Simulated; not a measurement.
# V2Br6, r2SCAN +U with spin-orbit coupling: a self-consistent calculation at fixed positions

Program: an electronic-structure code (development build), plane waves with its own PAW datasets. The cell is a known structure type with other elements put in, then strained and with its atoms displaced. It was generated, and needn't be a real material.

## Input

Lengths are in Å, energies in eV and positions fractional. Keys for the starting density, mixing and convergence are left out.

```yaml
crystal:
  lattice:
    - [6.920324, -0.000488, 0.001901]
    - [-3.460585, 5.992702, -9.9e-05]
    - [-3.458655, 1.998578, 5.994479]
  atoms:
    - { symbol: V, position: [0.032848, 0.019513, 0.013812], spin: 2, spin_axis: [1.0, -7.0e-05, 0.00027] }
    - { symbol: V, position: [0.52389, 0.460095, 0.520651], spin: 2, spin_axis: [1.0, -7.0e-05, 0.00027] }
    - { symbol: Br, position: [0.664599, 0.764502, 0.759758] }
    - { symbol: Br, position: [0.247529, 0.101278, 0.76968] }
    - { symbol: Br, position: [0.845306, 0.372482, 0.746299] }
    - { symbol: Br, position: [0.356217, 0.231552, 0.223542] }
    - { symbol: Br, position: [0.690469, 0.833138, 0.208824] }
    - { symbol: Br, position: [0.143369, 0.653841, 0.237907] }
kpoints:
  mp_grid: { grid: [3, 3, 3], shift: [0.0, 0.0, 0.5] }
magnetization:
  noncollinear: true
  spin_orbit: true
scf:
  occupations: { method: fermi_dirac }
hamiltonian:
  pseudopotentials: { kind: paw_fr }
  xc: r2scan
  hubbard:
    projectors: all-electron-ortho-atomic
    sites: [{ species: V, l: d, u_eff: 3.13 }]
basis:
  ecutwfc: 500
```

## Result

- Free energy: -22572.1743 eV per cell, -2821.5218 eV per atom (its zero depends on the PAW datasets)
- Energy extrapolated to zero smearing: -22572.1692 eV per cell
- Valence electrons: 68
- k-points at the start of the run: 27
- Spin: spinor wavefunctions
- Total spin moment of the cell: about (4.0, 0.0, 0.0) μB

Electrons near each atom are the smooth valence density's integral over a sphere (radii in Å: V 1.40, Br 1.40). The spheres may overlap, only waves up to 11 Å⁻¹ are summed, and the values aren't ionic charges. The spin moments are the program's own, under a smooth weight round each atom that overlaps its neighbours', so an atom can show some of a neighbour's spin and they needn't add up to the total.

| Atom | Electrons | Spin moment (x, y, z), μB |
|---|---|---|
| V 1 | 11.90 | 1.85, 0.00, 0.00 |
| V 2 | 11.75 | 1.93, 0.00, 0.00 |
| Br 3 | 6.09 | -0.05, 0.00, 0.00 |
| Br 4 | 6.12 | -0.04, 0.00, 0.00 |
| Br 5 | 6.23 | -0.02, 0.00, 0.00 |
| Br 6 | 6.22 | -0.02, 0.00, 0.00 |
| Br 7 | 6.09 | -0.05, 0.00, 0.00 |
| Br 8 | 6.10 | -0.06, 0.00, 0.00 |

Eigenvalues of the Hubbard occupation matrices (spin and orbital together):

- V 1 3d: 0.04 0.06 0.09 0.17 0.19 0.23 0.24 0.39 0.99 0.99
- V 2 3d: 0.03 0.06 0.09 0.14 0.19 0.21 0.21 0.43 0.99 0.99

Long-wave Fourier components of the smooth valence density, as its integral over the cell times exp(-iG·r), in electrons:

| h k l | d, Å | Re | Im |
|---|---|---|---|
| 0 0 1 | 5.995 | 3.77 | 0.67 |
| 1 0 0 | 5.686 | -1.72 | -0.29 |
| 1 -1 -1 | 5.685 | 0.31 | 2.26 |
| 0 1 0 | 5.685 | 1.70 | -1.76 |
| 1 -1 0 | 4.988 | 24.0 | -6.88 |
| 0 1 1 | 4.987 | 26.7 | 0.56 |
| 1 0 -1 | 4.985 | 26.6 | -3.72 |
| 1 0 1 | 3.598 | 11.5 | -4.01 |
| 1 -1 -2 | 3.596 | 14.6 | 1.41 |
| 0 1 -1 | 3.596 | 14.6 | 2.96 |
| 2 -1 -1 | 3.460 | 7.40 | -6.99 |
| 1 -2 -1 | 3.460 | 8.10 | -3.84 |
| 1 1 0 | 3.460 | 7.11 | -4.21 |
| 1 -1 1 | 3.085 | 3.28 | 3.18 |

This state isn't known to be the ground state.
